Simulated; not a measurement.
# Ag3Te3As3, a composed functional: a self-consistent calculation at fixed positions

Program: an electronic-structure code (development build), plane waves with its own PAW datasets. The cell is a known structure type with other elements put in, then strained and with its atoms displaced. It was generated, and needn't be a real material.

## Input

Lengths are in Å, energies in eV and positions fractional. Keys for the starting density, mixing and convergence are left out.

```yaml
crystal:
  lattice:
    - [7.530453, -0.008527, -0.000441]
    - [-3.772611, 6.530863, -0.005419]
    - [-0.000261, -0.00386, 4.458639]
  atoms:
    - { symbol: Ag, position: [0.248243, 0.008147, 0.990765] }
    - { symbol: Ag, position: [0.759791, 0.727099, 0.093865] }
    - { symbol: Ag, position: [0.029841, 0.233604, 0.994243] }
    - { symbol: Te, position: [0.600468, 0.982105, 0.45031] }
    - { symbol: Te, position: [0.460009, 0.455931, 0.469334] }
    - { symbol: Te, position: [0.963574, 0.562693, 0.436624] }
    - { symbol: As, position: [0.407755, 0.761788, 0.997396] }
    - { symbol: As, position: [0.666699, 0.28947, 0.979992] }
    - { symbol: As, position: [0.993948, 0.986321, 0.486036] }
kpoints:
  mp_grid: { grid: [3, 3, 4], shift: [0.5, 0.0, 0.5] }
magnetization:
  spin_polarized: false
scf:
  occupations: { method: cold, width: 0.0208 }
  lower_state_search: "off"
hamiltonian:
  pseudopotentials: { kind: paw }
  xc: { exchange: pbe, correlation: pbe }
basis:
  ecutwfc: 420
```

## Result

- Free energy: -58276.3964 eV per cell, -6475.1552 eV per atom (its zero depends on the PAW datasets)
- Energy extrapolated to zero smearing: -58276.3961 eV per cell
- Valence electrons: 150
- k-points at the start of the run: 18
- Spin: not polarised

Electrons near each atom are the smooth valence density's integral over a sphere (radii in Å: Ag 1.40, Te 1.40, As 1.40). The spheres may overlap, only waves up to 11 Å⁻¹ are summed, and the values aren't ionic charges.

| Atom | Electrons |
|---|---|
| Ag 1 | 17.97 |
| Ag 2 | 18.08 |
| Ag 3 | 17.90 |
| Te 4 | 14.04 |
| Te 5 | 13.95 |
| Te 6 | 13.93 |
| As 7 | 13.90 |
| As 8 | 13.73 |
| As 9 | 13.85 |

Long-wave Fourier components of the smooth valence density, as its integral over the cell times exp(-iG·r), in electrons:

| h k l | d, Å | Re | Im |
|---|---|---|---|
| 1 -1 0 | 6.529 | 10.8 | -2.59 |
| 0 1 0 | 6.527 | 15.2 | 3.65 |
| 1 0 0 | 6.516 | 2.42 | 9.46 |
| 0 0 1 | 4.459 | 21.4 | -17.3 |
| 1 -2 0 | 3.771 | 0.75 | -1.20 |
| 2 -1 0 | 3.765 | 13.1 | -2.88 |
| 1 1 0 | 3.764 | 0.60 | -22.6 |
| 0 1 -1 | 3.684 | -0.81 | -9.14 |
| 1 -1 1 | 3.683 | -5.08 | -8.03 |
| 1 0 -1 | 3.681 | -12.4 | -6.55 |
| 1 -1 -1 | 3.681 | -3.56 | 3.75 |
| 0 1 1 | 3.679 | 21.4 | -2.53 |
| 1 0 1 | 3.678 | 7.91 | -8.98 |
| 2 -2 0 | 3.265 | 9.88 | -1.26 |

This state isn't known to be the ground state.
